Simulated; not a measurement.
# RbAg2Sn2, a composed functional: a self-consistent calculation at fixed positions

Program: an electronic-structure code (development build), plane waves with its own PAW datasets. The cell is a known structure type with other elements put in, at an estimated volume, with no exact symmetry. It was generated, and needn't be a real material.

## Input

Lengths are in Å, energies in eV and positions fractional. Keys for the starting density, mixing and convergence are left out.

```yaml
crystal:
  lattice:
    - [0.01671651, 4.93234934, -0.01842798]
    - [4.99647903, 0.01671651, -0.00081232]
    - [2.50755629, 2.49627557, -5.8731233]
  atoms:
    - { symbol: Rb, position: [0.002755, 0.992638, 0.014687] }
    - { symbol: Ag, position: [0.75223, 0.233465, 0.515195] }
    - { symbol: Ag, position: [0.260673, 0.738508, 0.509951] }
    - { symbol: Sn, position: [0.374191, 0.381783, 0.249771] }
    - { symbol: Sn, position: [0.632343, 0.627199, 0.746835] }
kpoints:
  mp_grid: { grid: [4, 4, 3], shift: [0.5, 0.5, 0.5] }
magnetization:
  spin_polarized: false
scf:
  occupations: { method: gaussian, width: 0.2644 }
  lower_state_search: "off"
hamiltonian:
  pseudopotentials: { kind: paw }
  xc: { exchange: r2scan, correlation: pbesol }
basis:
  ecutwfc: 500
```

## Result

- Free energy: -30605.3278 eV per cell, -6121.0656 eV per atom (its zero depends on the PAW datasets)
- Energy extrapolated to zero smearing: -30605.3022 eV per cell
- Valence electrons: 75
- k-points at the start of the run: 24
- Spin: not polarised

Electrons near each atom are the smooth valence density's integral over a sphere (radii in Å: Rb 1.40, Ag 1.40, Sn 1.40). The spheres may overlap, only waves up to 11 Å⁻¹ are summed, and the values aren't ionic charges.

| Atom | Electrons |
|---|---|
| Rb 1 | 7.49 |
| Ag 2 | 18.02 |
| Ag 3 | 18.02 |
| Sn 4 | 12.18 |
| Sn 5 | 12.22 |

Long-wave Fourier components of the smooth valence density, as its integral over the cell times exp(-iG·r), in electrons:

| h k l | d, Å | Re | Im |
|---|---|---|---|
| 0 0 1 | 5.863 | -26.9 | 2.03 |
| 0 1 1 | 4.597 | -8.70 | -0.03 |
| 0 1 0 | 4.596 | -8.81 | 0.77 |
| 1 0 1 | 4.559 | -9.02 | -0.56 |
| 1 0 0 | 4.534 | -9.48 | 0.24 |
| 1 1 1 | 3.522 | -4.62 | -0.14 |
| 1 -1 0 | 3.498 | -4.41 | 3.42 |
| 0 1 2 | 3.079 | 15.9 | -0.65 |
| 0 1 -1 | 3.078 | 15.1 | 0.00 |
| 1 0 2 | 3.075 | 16.0 | -0.89 |
| 1 0 -1 | 3.052 | 17.4 | -0.01 |
| 1 1 2 | 3.026 | 29.3 | -3.45 |
| 1 1 0 | 3.012 | 29.3 | 1.33 |
| 1 -1 1 | 3.011 | 29.4 | -5.88 |

This state isn't known to be the ground state.
